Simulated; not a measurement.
# Lu2Au2O2Ag2, PBE: a self-consistent calculation at fixed positions

Program: an electronic-structure code (development build), plane waves with its own PAW datasets. The cell is a known structure type with other elements put in, then strained and with its atoms displaced. It was generated, and needn't be a real material.

## Input

Lengths are in Å, energies in eV and positions fractional. Keys for the starting density, mixing and convergence are left out.

```yaml
crystal:
  lattice:
    - [3.896628, 0.023458, 0.007301]
    - [0.023458, 3.93643, 0.009191]
    - [0.016269, 0.020482, 8.725152]
  atoms:
    - { symbol: Lu, position: [0.272686, 0.266164, 0.135637] }
    - { symbol: Lu, position: [0.792666, 0.79603, 0.861815] }
    - { symbol: Au, position: [0.24923, 0.295902, 0.710795] }
    - { symbol: Au, position: [0.714428, 0.779855, 0.304163] }
    - { symbol: O, position: [0.78444, 0.21676, 0.994483] }
    - { symbol: O, position: [0.239475, 0.722559, 0.995723] }
    - { symbol: Ag, position: [0.75953, 0.273255, 0.502432] }
    - { symbol: Ag, position: [0.213009, 0.735276, 0.471153] }
kpoints:
  mp_grid: { grid: [5, 5, 2], shift: [0.5, 0.5, 0.5] }
magnetization:
  spin_polarized: false
scf:
  occupations: { method: gaussian, width: 0.0319 }
  lower_state_search: "off"
hamiltonian:
  pseudopotentials: { kind: paw }
  xc: pbe
basis:
  ecutwfc: 420
```

## Result

- Free energy: -72084.4445 eV per cell, -9010.5556 eV per atom (its zero depends on the PAW datasets)
- Energy extrapolated to zero smearing: -72084.4440 eV per cell
- Valence electrons: 138
- k-points at the start of the run: 25
- Spin: not polarised

Electrons near each atom are the smooth valence density's integral over a sphere (radii in Å: Lu 1.40, Au 1.40, O 0.95, Ag 1.40). The spheres may overlap, only waves up to 11 Å⁻¹ are summed, and the values aren't ionic charges.

| Atom | Electrons |
|---|---|
| Lu 1 | 22.90 |
| Lu 2 | 23.10 |
| Au 3 | 17.94 |
| Au 4 | 18.16 |
| O 5 | 5.72 |
| O 6 | 5.70 |
| Ag 7 | 18.33 |
| Ag 8 | 18.44 |

Long-wave Fourier components of the smooth valence density, as its integral over the cell times exp(-iG·r), in electrons:

| h k l | d, Å | Re | Im |
|---|---|---|---|
| 0 0 1 | 8.725 | -3.57 | -1.87 |
| 0 0 2 | 4.362 | 9.63 | 7.93 |
| 0 1 0 | 3.936 | -1.12 | -0.23 |
| 1 0 0 | 3.896 | 5.07 | -0.59 |
| 0 1 1 | 3.594 | 5.71 | -2.06 |
| 0 1 -1 | 3.582 | 5.98 | -1.40 |
| 1 0 1 | 3.563 | -5.48 | 5.89 |
| 1 0 -1 | 3.553 | 5.09 | -10.5 |
| 0 1 2 | 2.929 | -51.8 | 8.82 |
| 0 1 -2 | 2.916 | 47.5 | -9.20 |
| 1 0 2 | 2.911 | -34.3 | 8.19 |
| 0 0 3 | 2.908 | -25.1 | -8.14 |
| 1 0 -2 | 2.901 | 46.5 | -4.29 |
| 1 1 0 | 2.786 | -19.8 | 17.7 |

This state isn't known to be the ground state.
